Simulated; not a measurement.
# Pt3La, a composed functional: a self-consistent calculation at fixed positions

Program: an electronic-structure code (development build), plane waves with its own PAW datasets. The cell is a known structure type with other elements put in, at an estimated volume, with no exact symmetry. It was generated, and needn't be a real material.

## Input

Lengths are in Å, energies in eV and positions fractional. Keys for the starting density, mixing and convergence are left out.

```yaml
crystal:
  lattice:
    - [4.13155921, -0.10040125, -0.00663989]
    - [-0.10040125, 4.5512279, -0.08444859]
    - [-0.00663989, -0.08444859, 4.12280532]
  atoms:
    - { symbol: Pt, position: [0.993929, 0.507493, 0.499653] }
    - { symbol: Pt, position: [0.486423, 0.004737, 0.503975] }
    - { symbol: Pt, position: [0.492768, 0.527061, 0.03485] }
    - { symbol: La, position: [0.993269, 0.990482, 0.989467] }
kpoints:
  mp_grid: { grid: [4, 4, 5], shift: [0.5, 0.5, 0.0] }
magnetization:
  spin_polarized: false
scf:
  occupations: { method: fermi_dirac, width: 0.0184 }
  lower_state_search: "off"
hamiltonian:
  pseudopotentials: { kind: paw }
  xc: { exchange: { b88: 0.44, rpw86: 0.56 }, correlation: pbe }
basis:
  ecutwfc: 420
```

## Result

- Free energy: -44049.4892 eV per cell, -11012.3723 eV per atom (its zero depends on the PAW datasets)
- Energy extrapolated to zero smearing: -44049.4887 eV per cell
- Valence electrons: 65
- k-points at the start of the run: 40
- Spin: not polarised

Electrons near each atom are the smooth valence density's integral over a sphere (radii in Å: Pt 1.40, La 1.40). The spheres may overlap, only waves up to 11 Å⁻¹ are summed, and the values aren't ionic charges.

| Atom | Electrons |
|---|---|
| Pt 1 | 16.90 |
| Pt 2 | 16.96 |
| Pt 3 | 16.92 |
| La 4 | 8.44 |

Long-wave Fourier components of the smooth valence density, as its integral over the cell times exp(-iG·r), in electrons:

| h k l | d, Å | Re | Im |
|---|---|---|---|
| 0 1 0 | 4.545 | -7.29 | 3.09 |
| 1 0 0 | 4.128 | -7.39 | -1.00 |
| 0 0 1 | 4.120 | -7.74 | -2.23 |
| 1 -1 0 | 3.129 | -7.12 | 0.07 |
| 0 1 -1 | 3.114 | -6.94 | -1.06 |
| 0 1 1 | 2.995 | -6.07 | 4.74 |
| 1 1 0 | 2.987 | -6.95 | -1.45 |
| 1 0 -1 | 2.923 | -6.43 | -2.07 |
| 1 0 1 | 2.910 | -6.60 | 2.44 |
| 1 -1 1 | 2.521 | 29.7 | 1.71 |
| 1 -1 -1 | 2.464 | 27.9 | 5.41 |
| 1 1 -1 | 2.453 | 28.6 | 1.50 |
| 1 1 1 | 2.386 | 27.0 | -2.22 |
| 0 2 0 | 2.272 | 25.1 | -3.56 |

This state isn't known to be the ground state.
